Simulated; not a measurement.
# Er4Ir4Si4, a composed functional: a self-consistent calculation at fixed positions

Program: an electronic-structure code (development build), plane waves with its own PAW datasets. The cell is a crystal's, with a point defect. It was generated, and needn't be a real material.

## Input

Lengths are in Å, energies in eV and positions fractional. Keys for the starting density, mixing and convergence are left out.

```yaml
crystal:
  lattice:
    - [6.545325, 0.030837, 0.079058]
    - [0.019054, 4.099607, -0.071604]
    - [0.087452, -0.128185, 7.31418]
  atoms:
    - { symbol: Er, position: [0.321123, 0.227206, 0.440356] }
    - { symbol: Ir, position: [0.168869, 0.726206, 0.942436] }
    - { symbol: Ir, position: [0.846709, 0.255956, 0.067399] }
    - { symbol: Ir, position: [0.656431, 0.732387, 0.557916] }
    - { symbol: Er, position: [0.993883, 0.265392, 0.707246] }
    - { symbol: Er, position: [0.535458, 0.761419, 0.169377] }
    - { symbol: Ir, position: [0.477064, 0.236821, 0.828748] }
    - { symbol: Er, position: [0.037449, 0.738535, 0.321887] }
    - { symbol: Si, position: [0.199442, 0.246732, 0.091772] }
    - { symbol: Si, position: [0.289252, 0.781011, 0.624921] }
    - { symbol: Si, position: [0.6868, 0.255722, 0.384647] }
    - { symbol: Si, position: [0.817153, 0.756126, 0.879374] }
kpoints:
  mp_grid: { grid: [3, 5, 3], shift: [0.0, 0.0, 0.0] }
magnetization:
  spin_polarized: false
scf:
  occupations: { method: fermi_dirac }
  lower_state_search: "off"
hamiltonian:
  pseudopotentials: { kind: paw }
  xc: { exchange: { b88: 0.33, rpbe: 0.67 }, correlation: pbe }
basis:
  ecutwfc: 420
```

## Result

- Free energy: -98806.8385 eV per cell, -8233.9032 eV per atom (its zero depends on the PAW datasets)
- Energy extrapolated to zero smearing: -98805.8725 eV per cell
- Valence electrons: 172
- k-points at the start of the run: 23
- Spin: not polarised

Electrons near each atom are the smooth valence density's integral over a sphere (radii in Å: Er 1.40, Ir 1.40, Si 1.40). The spheres may overlap, only waves up to 11 Å⁻¹ are summed, and the values aren't ionic charges.

| Atom | Electrons |
|---|---|
| Er 1 | 20.79 |
| Ir 2 | 16.42 |
| Ir 3 | 16.29 |
| Ir 4 | 16.17 |
| Er 5 | 20.38 |
| Er 6 | 20.26 |
| Ir 7 | 15.76 |
| Er 8 | 20.31 |
| Si 9 | 4.24 |
| Si 10 | 4.01 |
| Si 11 | 3.98 |
| Si 12 | 3.88 |

Long-wave Fourier components of the smooth valence density, as its integral over the cell times exp(-iG·r), in electrons:

| h k l | d, Å | Re | Im |
|---|---|---|---|
| 0 0 1 | 7.309 | -1.47 | -4.96 |
| 1 0 0 | 6.544 | 4.07 | -8.03 |
| 1 0 1 | 4.935 | 2.71 | 11.4 |
| 1 0 -1 | 4.818 | 2.80 | 0.98 |
| 0 1 0 | 4.098 | -1.47 | -0.10 |
| 0 0 2 | 3.655 | -0.85 | 2.75 |
| 0 1 -1 | 3.629 | -32.5 | 5.75 |
| 0 1 1 | 3.522 | 29.9 | 1.65 |
| 1 1 0 | 3.489 | -11.4 | -6.66 |
| 1 -1 0 | 3.457 | -0.79 | 2.64 |
| 2 0 0 | 3.272 | 25.8 | -6.52 |
| 1 0 2 | 3.224 | 20.4 | 1.66 |
| 1 -1 1 | 3.178 | -36.2 | 9.69 |
| 1 1 -1 | 3.169 | 23.1 | -2.66 |

This state isn't known to be the ground state.
